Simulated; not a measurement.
# Rb, r2SCANh: a self-consistent calculation at fixed positions

Program: an electronic-structure code (development build), plane waves with its own PAW datasets. The cell is a known structure type with other elements put in, then strained and with its atoms displaced. It was generated, and needn't be a real material.

## Input

Lengths are in Å, energies in eV and positions fractional. Keys for the starting density, mixing and convergence are left out.

```yaml
crystal:
  lattice:
    - [-2.299232, 2.304895, 2.278346]
    - [2.321954, -2.294856, 2.291029]
    - [2.199951, 2.195575, -2.268307]
  atoms:
    - { symbol: Rb, position: [0.044259, 0.025597, 0.978399] }
kpoints:
  mp_grid: { grid: [3, 3, 4], shift: [0, 0, 0] }
magnetization:
  spin_polarized: false
scf:
  occupations: { method: gaussian, width: 0.0721 }
hamiltonian:
  pseudopotentials: { kind: paw }
  xc: r2scanh
basis:
  ecutwfc: 500
```

## Result

The hybrid ran on the mesh above. Its free energy and density were then corrected to a 6×6×6 mesh, by adding the change that an r2SCAN run showed between the two meshes.

- Free energy: -3277.2980 eV per cell, -3277.2980 eV per atom (its zero depends on the PAW datasets)
- Valence electrons: 9
- k-points at the start of the run: 19
- Spin: not polarised

Electrons near each atom are the smooth valence density's integral over a sphere (radii in Å: Rb 1.40). The spheres may overlap, only waves up to 11 Å⁻¹ are summed, and the values aren't ionic charges.

| Atom | Electrons |
|---|---|
| Rb 1 | 7.49 |

Long-wave Fourier components of the smooth valence density, as its integral over the cell times exp(-iG·r), in electrons:

| h k l | d, Å | Re | Im |
|---|---|---|---|
| 1 -1 0 | 3.260 | 4.52 | -0.53 |
| 0 1 0 | 3.229 | 4.44 | -0.72 |
| 1 0 0 | 3.213 | 4.31 | -1.23 |
| 0 1 -1 | 3.197 | 4.26 | -1.30 |
| 1 0 -1 | 3.197 | 4.07 | -1.79 |
| 0 0 1 | 3.119 | 4.30 | 0.59 |
| 1 1 -1 | 2.285 | 2.21 | -1.43 |
| 1 -1 -1 | 2.259 | 2.48 | -0.64 |
| 1 -1 1 | 2.249 | 2.53 | 0.05 |
| 1 -2 0 | 1.879 | 1.50 | 0.07 |
| 0 2 -1 | 1.874 | 1.34 | -0.66 |
| 1 -2 1 | 1.870 | 1.45 | 0.26 |
| 2 -1 0 | 1.870 | 1.36 | -0.57 |
| 2 -1 -1 | 1.870 | 1.27 | -0.75 |

This state isn't known to be the ground state.
